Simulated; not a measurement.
# Cd2Ge2Li4SeS7, r2SCAN: a self-consistent calculation at fixed positions

Program: an electronic-structure code (development build), plane waves with its own PAW datasets. The cell is a crystal's, with a point defect. It was generated, and needn't be a real material.

## Input

Lengths are in Å, energies in eV and positions fractional. Keys for the starting density, mixing and convergence are left out.

```yaml
crystal:
  lattice:
    - [7.73025, 0.059596, -0.04866]
    - [0.052759, 6.733973, 0.014465]
    - [-0.040053, 0.013449, 6.180276]
  atoms:
    - { symbol: Cd, position: [0.003273, 0.856319, 0.379647] }
    - { symbol: Cd, position: [0.505849, 0.147046, 0.868195] }
    - { symbol: Ge, position: [0.491928, 0.821697, 0.373551] }
    - { symbol: Ge, position: [0.004607, 0.174398, 0.874573] }
    - { symbol: Li, position: [0.751902, 0.66233, 0.871916] }
    - { symbol: Li, position: [0.745096, 0.324599, 0.380397] }
    - { symbol: Li, position: [0.239736, 0.669107, 0.873176] }
    - { symbol: Li, position: [0.260791, 0.320507, 0.376772] }
    - { symbol: Se, position: [0.005669, 0.863566, 0.774481] }
    - { symbol: S, position: [0.496038, 0.128786, 0.286055] }
    - { symbol: S, position: [0.735871, 0.660691, 0.259042] }
    - { symbol: S, position: [0.765844, 0.331602, 0.759396] }
    - { symbol: S, position: [0.269041, 0.672846, 0.254626] }
    - { symbol: S, position: [0.231434, 0.335777, 0.745019] }
    - { symbol: S, position: [0.491884, 0.80832, 0.71689] }
    - { symbol: S, position: [0.999335, 0.198184, 0.230153] }
kpoints:
  mp_grid: { grid: [3, 3, 3], shift: [0.0, 0.5, 0.0] }
magnetization:
  spin_polarized: false
scf:
  occupations: { method: fermi_dirac }
  lower_state_search: "off"
hamiltonian:
  pseudopotentials: { kind: paw }
  xc: r2scan
basis:
  ecutwfc: 500
```

## Result

- Free energy: -37796.4308 eV per cell, -2362.2769 eV per atom (its zero depends on the PAW datasets)
- Energy extrapolated to zero smearing: -37796.4308 eV per cell
- Valence electrons: 138
- k-points at the start of the run: 14
- Spin: not polarised

Electrons near each atom are the smooth valence density's integral over a sphere (radii in Å: Cd 1.40, Ge 1.40, Li 1.40, Se 1.40, S 1.32). The spheres may overlap, only waves up to 11 Å⁻¹ are summed, and the values aren't ionic charges.

| Atom | Electrons |
|---|---|
| Cd 1 | 18.86 |
| Cd 2 | 18.78 |
| Ge 3 | 13.61 |
| Ge 4 | 13.48 |
| Li 5 | 2.97 |
| Li 6 | 3.02 |
| Li 7 | 3.12 |
| Li 8 | 3.09 |
| Se 9 | 15.40 |
| S 10 | 5.52 |
| S 11 | 5.40 |
| S 12 | 5.47 |
| S 13 | 5.52 |
| S 14 | 5.43 |
| S 15 | 5.55 |
| S 16 | 5.48 |

Long-wave Fourier components of the smooth valence density, as its integral over the cell times exp(-iG·r), in electrons:

| h k l | d, Å | Re | Im |
|---|---|---|---|
| 1 0 0 | 7.729 | 9.64 | -1.59 |
| 0 1 0 | 6.733 | 35.0 | 7.06 |
| 0 0 1 | 6.180 | -0.62 | 10.3 |
| 1 1 0 | 5.117 | 8.04 | 8.46 |
| 1 -1 0 | 5.038 | 4.47 | -10.7 |
| 1 0 -1 | 4.857 | -1.98 | -2.86 |
| 1 0 1 | 4.797 | -2.54 | 4.99 |
| 0 1 1 | 4.563 | 21.2 | -20.4 |
| 0 1 -1 | 4.543 | -21.2 | -32.6 |
| 1 1 -1 | 3.951 | 3.89 | 0.17 |
| 1 1 1 | 3.931 | -12.5 | 1.80 |
| 1 -1 -1 | 3.928 | -11.6 | -0.79 |
| 1 -1 1 | 3.883 | 2.91 | 0.14 |
| 2 0 0 | 3.865 | 52.6 | -1.56 |

This state isn't known to be the ground state.
